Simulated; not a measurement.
# BiAgCs2Br6, a composed functional: a self-consistent calculation at fixed positions

Program: an electronic-structure code (development build), plane waves with its own PAW datasets. The cell is a known structure type with other elements put in, then strained and with its atoms displaced. It was generated, and needn't be a real material.

## Input

Lengths are in Å, energies in eV and positions fractional. Keys for the starting density, mixing and convergence are left out.

```yaml
crystal:
  lattice:
    - [0.00017, 5.541378, 5.532312]
    - [5.542651, -0.005944, 5.538426]
    - [5.534966, 5.539808, 0.00174]
  atoms:
    - { symbol: Bi, position: [0.985979, 0.01781, 0.997682] }
    - { symbol: Ag, position: [0.49077, 0.500197, 0.506287] }
    - { symbol: Cs, position: [0.745785, 0.756003, 0.755258] }
    - { symbol: Cs, position: [0.233028, 0.251295, 0.233316] }
    - { symbol: Br, position: [0.751917, 0.75582, 0.235988] }
    - { symbol: Br, position: [0.249968, 0.234579, 0.759385] }
    - { symbol: Br, position: [0.270483, 0.746117, 0.736316] }
    - { symbol: Br, position: [0.757092, 0.241727, 0.240315] }
    - { symbol: Br, position: [0.763209, 0.257393, 0.744564] }
    - { symbol: Br, position: [0.245467, 0.751618, 0.261846] }
kpoints:
  mp_grid: { grid: [2, 2, 2], shift: [0, 0, 0] }
magnetization:
  spin_polarized: false
scf:
  occupations: { method: fermi_dirac }
hamiltonian:
  pseudopotentials: { kind: paw }
  xc: { preset: r2scan0, exx: 0.24 }
basis:
  ecutwfc: 500
```

## Result

The hybrid ran on the mesh above. Its free energy and density were then corrected to a 3×3×3 mesh, by adding the change that an r2SCAN run showed between the two meshes.

- Free energy: -48151.1900 eV per cell, -4815.1190 eV per atom (its zero depends on the PAW datasets)
- Valence electrons: 94
- k-points at the start of the run: 8
- Spin: not polarised

Electrons near each atom are the smooth valence density's integral over a sphere (radii in Å: Bi 1.40, Ag 1.40, Cs 1.40, Br 1.40). The spheres may overlap, only waves up to 11 Å⁻¹ are summed, and the values aren't ionic charges.

| Atom | Electrons |
|---|---|
| Bi 1 | 12.71 |
| Ag 2 | 17.95 |
| Cs 3 | 6.67 |
| Cs 4 | 6.67 |
| Br 5 | 6.15 |
| Br 6 | 6.17 |
| Br 7 | 6.14 |
| Br 8 | 6.18 |
| Br 9 | 6.17 |
| Br 10 | 6.14 |

Long-wave Fourier components of the smooth valence density, as its integral over the cell times exp(-iG·r), in electrons:

| h k l | d, Å | Re | Im |
|---|---|---|---|
| 0 1 0 | 6.403 | -3.78 | -1.16 |
| 1 1 1 | 6.394 | -5.57 | -0.50 |
| 1 0 0 | 6.394 | -3.88 | 0.03 |
| 0 0 1 | 6.392 | -3.61 | 0.90 |
| 1 0 1 | 5.544 | 27.0 | 0.72 |
| 0 1 1 | 5.539 | 27.0 | -3.26 |
| 1 1 0 | 5.535 | 26.9 | -1.29 |
| 1 -1 0 | 3.921 | 24.9 | 4.39 |
| 0 1 -1 | 3.918 | 25.0 | -1.56 |
| 1 2 1 | 3.918 | 24.9 | -2.42 |
| 1 1 2 | 3.916 | 24.9 | 1.18 |
| 2 1 1 | 3.915 | 24.8 | 3.26 |
| 1 0 -1 | 3.912 | 25.0 | 3.91 |
| 1 -1 1 | 3.345 | -3.51 | 1.63 |

This state isn't known to be the ground state.
